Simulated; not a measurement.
# CsF6Ge, r2SCAN: a self-consistent calculation at fixed positions

Program: an electronic-structure code (development build), plane waves with its own PAW datasets. The cell is a known structure type with other elements put in, then strained and with its atoms displaced. It was generated, and needn't be a real material.

## Input

Lengths are in Å, energies in eV and positions fractional. Keys for the starting density, mixing and convergence are left out.

```yaml
crystal:
  lattice:
    - [3.932671, 2.177561, 2.671347]
    - [-3.930025, 2.224618, 2.628486]
    - [0.042075, -4.588448, 2.804515]
  atoms:
    - { symbol: Cs, position: [0.509734, 0.536361, 0.508684] }
    - { symbol: F, position: [0.717041, 0.784905, 0.098628] }
    - { symbol: F, position: [0.084885, 0.6728, 0.736512] }
    - { symbol: F, position: [0.762862, 0.096886, 0.730023] }
    - { symbol: F, position: [0.314548, 0.231838, 0.942286] }
    - { symbol: F, position: [0.866938, 0.266788, 0.192906] }
    - { symbol: F, position: [0.202852, 0.901473, 0.30438] }
    - { symbol: Ge, position: [0.009059, 0.009857, 0.023372] }
kpoints:
  mp_grid: { grid: [4, 4, 4], shift: [0.0, 0.5, 0.0] }
magnetization:
  spin_polarized: false
scf:
  occupations: { method: fermi_dirac, width: 0.012 }
  lower_state_search: "off"
hamiltonian:
  pseudopotentials: { kind: paw }
  xc: r2scan
basis:
  ecutwfc: 500
```

## Result

- Free energy: -14846.9200 eV per cell, -1855.8650 eV per atom (its zero depends on the PAW datasets)
- Energy extrapolated to zero smearing: -14846.9142 eV per cell
- Valence electrons: 65
- k-points at the start of the run: 32
- Spin: not polarised

Electrons near each atom are the smooth valence density's integral over a sphere (radii in Å: Cs 1.40, F 0.96, Ge 1.40). The spheres may overlap, only waves up to 11 Å⁻¹ are summed, and the values aren't ionic charges.

| Atom | Electrons |
|---|---|
| Cs 1 | 6.67 |
| F 2 | 6.64 |
| F 3 | 6.53 |
| F 4 | 6.57 |
| F 5 | 6.61 |
| F 6 | 6.68 |
| F 7 | 6.64 |
| Ge 8 | 13.40 |

Long-wave Fourier components of the smooth valence density, as its integral over the cell times exp(-iG·r), in electrons:

| h k l | d, Å | Re | Im |
|---|---|---|---|
| 0 0 1 | 5.321 | 15.7 | -2.17 |
| 1 0 0 | 5.159 | 14.1 | 1.89 |
| 0 1 0 | 5.143 | 14.8 | -0.17 |
| 0 1 -1 | 3.940 | 13.1 | -1.56 |
| 1 -1 0 | 3.931 | 10.8 | 0.20 |
| 1 0 -1 | 3.901 | 10.8 | 3.53 |
| 1 0 1 | 3.534 | 12.2 | 0.13 |
| 0 1 1 | 3.496 | 14.4 | -9.58 |
| 1 1 0 | 3.409 | 14.5 | 1.86 |
| 1 -1 1 | 3.186 | 13.2 | -2.70 |
| 1 -1 -1 | 3.138 | 16.1 | 5.45 |
| 1 1 -1 | 3.079 | 13.5 | 3.75 |
| 1 1 1 | 2.699 | -18.9 | -3.70 |
| 0 0 2 | 2.660 | -1.58 | -6.52 |

This state isn't known to be the ground state.
